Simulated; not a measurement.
# Al2HgSe4, PBE: a self-consistent calculation at fixed positions

Program: an electronic-structure code (development build), plane waves with its own PAW datasets. The cell is a known structure type with other elements put in, at an estimated volume. It was generated, and needn't be a real material.

## Input

Lengths are in Å, energies in eV and positions fractional. Keys for the starting density, mixing and convergence are left out.

```yaml
crystal:
  lattice:
    - [0.0, 5.722865, 0.0]
    - [5.722865, 0.0, 0.0]
    - [2.861433, 2.861433, -5.349544]
  atoms:
    - { symbol: Al, position: [0.5, 0.5, 0.0] }
    - { symbol: Hg, position: [0.0, 0.0, 0.0] }
    - { symbol: Al, position: [0.75, 0.25, 0.5] }
    - { symbol: Se, position: [0.397, 0.417, 0.726] }
    - { symbol: Se, position: [0.583, 0.123, 0.274] }
    - { symbol: Se, position: [0.877, 0.857, 0.726] }
    - { symbol: Se, position: [0.143, 0.603, 0.274] }
kpoints:
  mp_grid: { grid: [4, 4, 4], shift: [0.0, 0.0, 0.0] }
magnetization:
  spin_polarized: false
scf:
  occupations: { method: fermi_dirac, width: 0.0221 }
  lower_state_search: "off"
hamiltonian:
  pseudopotentials: { kind: paw }
  xc: pbe
basis:
  ecutwfc: 420
```

## Result

- Free energy: -36769.4908 eV per cell, -5252.7844 eV per atom (its zero depends on the PAW datasets)
- Energy extrapolated to zero smearing: -36769.4908 eV per cell
- Valence electrons: 90
- k-points at the start of the run: 14
- Spin: not polarised

Electrons near each atom are the smooth valence density's integral over a sphere (radii in Å: Al 1.40, Hg 1.40, Se 1.40). The spheres may overlap, only waves up to 11 Å⁻¹ are summed, and the values aren't ionic charges.

| Atom | Electrons |
|---|---|
| Al 1 | 2.37 |
| Hg 2 | 18.65 |
| Al 3 | 2.17 |
| Se 4 | 15.16 |
| Se 5 | 15.16 |
| Se 6 | 15.16 |
| Se 7 | 15.16 |

Long-wave Fourier components of the smooth valence density, as its integral over the cell times exp(-iG·r), in electrons:

| h k l | d, Å | Re | Im |
|---|---|---|---|
| 0 0 1 | 5.349 | 8.54 | 0.00 |
| 0 1 0 | 5.046 | 10.5 | 1.06 |
| 1 0 0 | 5.046 | 10.5 | -1.06 |
| 0 1 1 | 5.046 | 10.5 | -1.06 |
| 1 0 1 | 5.046 | 10.5 | 1.06 |
| 1 1 1 | 4.047 | 15.7 | 0.00 |
| 1 -1 0 | 4.047 | 15.7 | 0.00 |
| 1 1 0 | 3.227 | 14.4 | 44.3 |
| 1 1 2 | 3.227 | 14.4 | -44.3 |
| 1 -1 1 | 3.227 | 14.4 | 44.3 |
| 1 -1 -1 | 3.227 | 14.4 | -44.3 |
| 0 1 2 | 3.027 | 16.8 | -1.79 |
| 0 1 -1 | 3.027 | 16.8 | 1.79 |
| 1 0 2 | 3.027 | 16.8 | 1.79 |

This state isn't known to be the ground state.
